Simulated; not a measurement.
# Ba2Ti2O6, PBE +U: a self-consistent calculation at fixed positions

Program: an electronic-structure code (development build), plane waves with its own PAW datasets. The cell matches entry 2100858 of the Crystallography Open Database, at 1.004 times its volume per atom.

## Input

Lengths are in Å, energies in eV and positions fractional. Keys for the starting density, mixing and convergence are left out.

```yaml
crystal:
  lattice:
    - [4.00522069, 4.00522069, 0.0]
    - [4.00522069, -4.00522069, 0.0]
    - [0.0, 0.0, 4.02344535]
  atoms:
    - { symbol: Ba, position: [0.0, 0.0, 0.0] }
    - { symbol: Ba, position: [0.5, 0.5, 0.0] }
    - { symbol: Ti, position: [0.0, 0.5, 0.482] }
    - { symbol: Ti, position: [0.5, 0.0, 0.482] }
    - { symbol: O, position: [0.0, 0.5, 0.016] }
    - { symbol: O, position: [0.5, 0.0, 0.016] }
    - { symbol: O, position: [0.25, 0.25, 0.515] }
    - { symbol: O, position: [0.75, 0.75, 0.515] }
    - { symbol: O, position: [0.25, 0.75, 0.515] }
    - { symbol: O, position: [0.75, 0.25, 0.515] }
kpoints:
  mp_grid: { grid: [3, 3, 5], shift: [0.0, 0.0, 0.0] }
magnetization:
  spin_polarized: false
scf:
  occupations: { method: fermi_dirac, width: 0.1152 }
hamiltonian:
  pseudopotentials: { kind: paw }
  xc: pbe
  hubbard:
    projectors: all-electron-ortho-atomic
    sites: [{ species: Ti, l: d, u_eff: 3.58 }]
basis:
  ecutwfc: 420
```

## Result

- Free energy: -20312.8934 eV per cell, -2031.2893 eV per atom (its zero depends on the PAW datasets)
- Energy extrapolated to zero smearing: -20312.8934 eV per cell
- Valence electrons: 80
- k-points at the start of the run: 9
- Spin: not polarised

Electrons near each atom are the smooth valence density's integral over a sphere (radii in Å: Ba 1.40, Ti 1.40, O 0.95). The spheres may overlap, only waves up to 11 Å⁻¹ are summed, and the values aren't ionic charges.

| Atom | Electrons |
|---|---|
| Ba 1 | 7.46 |
| Ba 2 | 7.46 |
| Ti 3 | 11.64 |
| Ti 4 | 11.64 |
| O 5 | 5.73 |
| O 6 | 5.73 |
| O 7 | 5.72 |
| O 8 | 5.72 |
| O 9 | 5.72 |
| O 10 | 5.72 |

Eigenvalues of the Hubbard occupation matrices (for one spin):

- Ti 3 3d: 0.17 0.18 0.18 0.29 0.29
- Ti 4 3d: 0.17 0.18 0.18 0.29 0.29

Long-wave Fourier components of the smooth valence density, as its integral over the cell times exp(-iG·r), in electrons:

| h k l | d, Å | Re | Im |
|---|---|---|---|
| 0 0 1 | 4.023 | -16.8 | -1.06 |
| 1 1 0 | 4.005 | -16.9 | 0.00 |
| 1 -1 0 | 4.005 | -16.9 | 0.00 |
| 1 1 1 | 2.838 | 11.0 | 2.47 |
| 1 1 -1 | 2.838 | 11.0 | -2.47 |
| 1 -1 1 | 2.838 | 11.0 | 2.47 |
| 1 -1 -1 | 2.838 | 11.0 | -2.47 |
| 0 2 0 | 2.832 | 10.9 | 0.00 |
| 2 0 0 | 2.832 | 10.9 | 0.00 |
| 0 2 1 | 2.316 | 14.2 | -3.43 |
| 0 2 -1 | 2.316 | 14.2 | 3.43 |
| 2 0 1 | 2.316 | 14.2 | -3.43 |
| 2 0 -1 | 2.316 | 14.2 | 3.43 |
| 0 0 2 | 2.012 | 29.3 | -1.44 |

This state isn't known to be the ground state.
